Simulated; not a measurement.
# Sn2S4, r2SCAN: a self-consistent calculation at fixed positions

Program: an electronic-structure code (development build), plane waves with its own PAW datasets. The cell is a known structure type with other elements put in, at an estimated volume, with no exact symmetry. It was generated, and needn't be a real material.

## Input

Lengths are in Å, energies in eV and positions fractional. Keys for the starting density, mixing and convergence are left out.

```yaml
crystal:
  lattice:
    - [5.37802556, 2.98196254, 0.05185256]
    - [-1.87115157, 3.11788791, -0.01283891]
    - [3.67397554, -0.06208434, 5.32125086]
  atoms:
    - { symbol: Sn, position: [0.967468, 0.975323, 0.030242] }
    - { symbol: Sn, position: [0.532978, 0.397138, 0.968255] }
    - { symbol: S, position: [0.197879, 0.106312, 0.268751] }
    - { symbol: S, position: [0.718218, 0.523176, 0.284543] }
    - { symbol: S, position: [0.31697, 0.324448, 0.717513] }
    - { symbol: S, position: [0.820324, 0.818312, 0.722144] }
kpoints:
  mp_grid: { grid: [4, 5, 4], shift: [0.5, 0.5, 0.0] }
magnetization:
  spin_polarized: false
scf:
  occupations: { method: fermi_dirac, width: 0.0152 }
  lower_state_search: "off"
hamiltonian:
  pseudopotentials: { kind: paw }
  xc: r2scan
basis:
  ecutwfc: 500
```

## Result

- Free energy: -15701.4433 eV per cell, -2616.9072 eV per atom (its zero depends on the PAW datasets)
- Energy extrapolated to zero smearing: -15701.4433 eV per cell
- Valence electrons: 52
- k-points at the start of the run: 40
- Spin: not polarised

Electrons near each atom are the smooth valence density's integral over a sphere (radii in Å: Sn 1.40, S 1.32). The spheres may overlap, only waves up to 11 Å⁻¹ are summed, and the values aren't ionic charges.

| Atom | Electrons |
|---|---|
| Sn 1 | 12.49 |
| Sn 2 | 12.33 |
| S 3 | 5.36 |
| S 4 | 5.55 |
| S 5 | 5.32 |
| S 6 | 5.48 |

Long-wave Fourier components of the smooth valence density, as the integral over the cell of the density times exp(-iG·r), in electrons:

| h k l | d, Å | Re | Im |
|---|---|---|---|
| 1 0 1 | 5.353 | 0.20 | -0.59 |
| 0 0 1 | 5.288 | 18.9 | 0.07 |
| 1 0 0 | 5.275 | 0.65 | 4.54 |
| 0 1 -1 | 3.444 | 2.43 | -1.19 |
| 0 1 0 | 3.430 | 0.93 | -5.51 |
| 1 -1 1 | 3.176 | 9.15 | -3.23 |
| 1 1 0 | 3.082 | 10.9 | 5.29 |
| 1 0 2 | 3.080 | -1.08 | -2.96 |
| 2 0 1 | 3.073 | 10.8 | 0.80 |
| 1 0 -1 | 3.036 | 0.03 | 6.56 |
| 1 -1 2 | 2.740 | 8.16 | -3.48 |
| 1 -1 0 | 2.705 | 19.0 | -8.35 |
| 2 0 2 | 2.676 | 22.4 | -1.08 |
| 1 1 1 | 2.666 | 6.30 | 3.60 |

This state isn't known to be the ground state.
